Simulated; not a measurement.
# Nb2Co2O8, PBE: a self-consistent calculation at fixed positions

Program: an electronic-structure code (development build), plane waves with its own PAW datasets. The cell is disordered. It was generated, and needn't be a real material.

## Input

Lengths are in Å, energies in eV and positions fractional. Keys for the starting density, mixing and convergence are left out.

```yaml
crystal:
  lattice:
    - [5.114619, 0.239114, 0.894278]
    - [-0.635053, 4.549284, -0.362722]
    - [0.736231, 0.140531, 5.349264]
  atoms:
    - { symbol: Nb, position: [0.063695, 0.482138, 0.163894] }
    - { symbol: Nb, position: [0.175649, 0.175648, 0.624059] }
    - { symbol: Co, position: [0.535257, 0.85893, 0.240644] }
    - { symbol: Co, position: [0.646871, 0.979718, 0.660303] }
    - { symbol: O, position: [0.40336, 0.145169, 0.022327] }
    - { symbol: O, position: [0.025306, 0.674954, 0.704145] }
    - { symbol: O, position: [0.527064, 0.569261, 0.919023] }
    - { symbol: O, position: [0.525705, 0.559205, 0.531936] }
    - { symbol: O, position: [0.004988, 0.942924, 0.027412] }
    - { symbol: O, position: [0.771009, 0.173477, 0.977842] }
    - { symbol: O, position: [0.473025, 0.398207, 0.247776] }
    - { symbol: O, position: [0.794951, 0.436075, 0.604572] }
kpoints:
  mp_grid: { grid: [4, 4, 4], shift: [0.0, 0.5, 0.5] }
magnetization:
  spin_polarized: false
scf:
  occupations: { method: fermi_dirac }
  lower_state_search: "off"
hamiltonian:
  pseudopotentials: { kind: paw }
  xc: pbe
basis:
  ecutwfc: 420
```

## Result

- Free energy: -23870.4469 eV per cell, -1989.2039 eV per atom (its zero depends on the PAW datasets)
- Energy extrapolated to zero smearing: -23870.2539 eV per cell
- Valence electrons: 108
- k-points at the start of the run: 32
- Spin: not polarised

Electrons near each atom are the smooth valence density's integral over a sphere (radii in Å: Nb 1.40, Co 1.39, O 0.95). The spheres may overlap, only waves up to 11 Å⁻¹ are summed, and the values aren't ionic charges.

| Atom | Electrons |
|---|---|
| Nb 1 | 10.94 |
| Nb 2 | 11.05 |
| Co 3 | 16.68 |
| Co 4 | 16.59 |
| O 5 | 5.51 |
| O 6 | 5.46 |
| O 7 | 5.47 |
| O 8 | 5.53 |
| O 9 | 5.47 |
| O 10 | 5.55 |
| O 11 | 5.54 |
| O 12 | 5.50 |

Long-wave Fourier components of the smooth valence density, as its integral over the cell times exp(-iG·r), in electrons:

| h k l | d, Å | Re | Im |
|---|---|---|---|
| 0 0 1 | 5.138 | 0.53 | 2.08 |
| 1 0 0 | 4.930 | -17.5 | 9.70 |
| 0 1 0 | 4.579 | 8.46 | 0.56 |
| 1 0 1 | 4.253 | -4.01 | 5.71 |
| 1 -1 0 | 3.510 | -3.89 | 16.4 |
| 0 1 -1 | 3.491 | -5.66 | -8.59 |
| 0 1 1 | 3.350 | 6.91 | 4.91 |
| 1 -1 1 | 3.301 | 4.39 | 1.15 |
| 1 1 0 | 3.219 | -16.3 | 0.06 |
| 1 0 -1 | 3.120 | 12.0 | -12.5 |
| 1 1 1 | 2.960 | 0.76 | 9.72 |
| 1 0 2 | 2.625 | 11.0 | -5.64 |
| 1 -1 -1 | 2.614 | -6.68 | -5.98 |
| 0 0 2 | 2.569 | -8.20 | -27.4 |

This state isn't known to be the ground state.
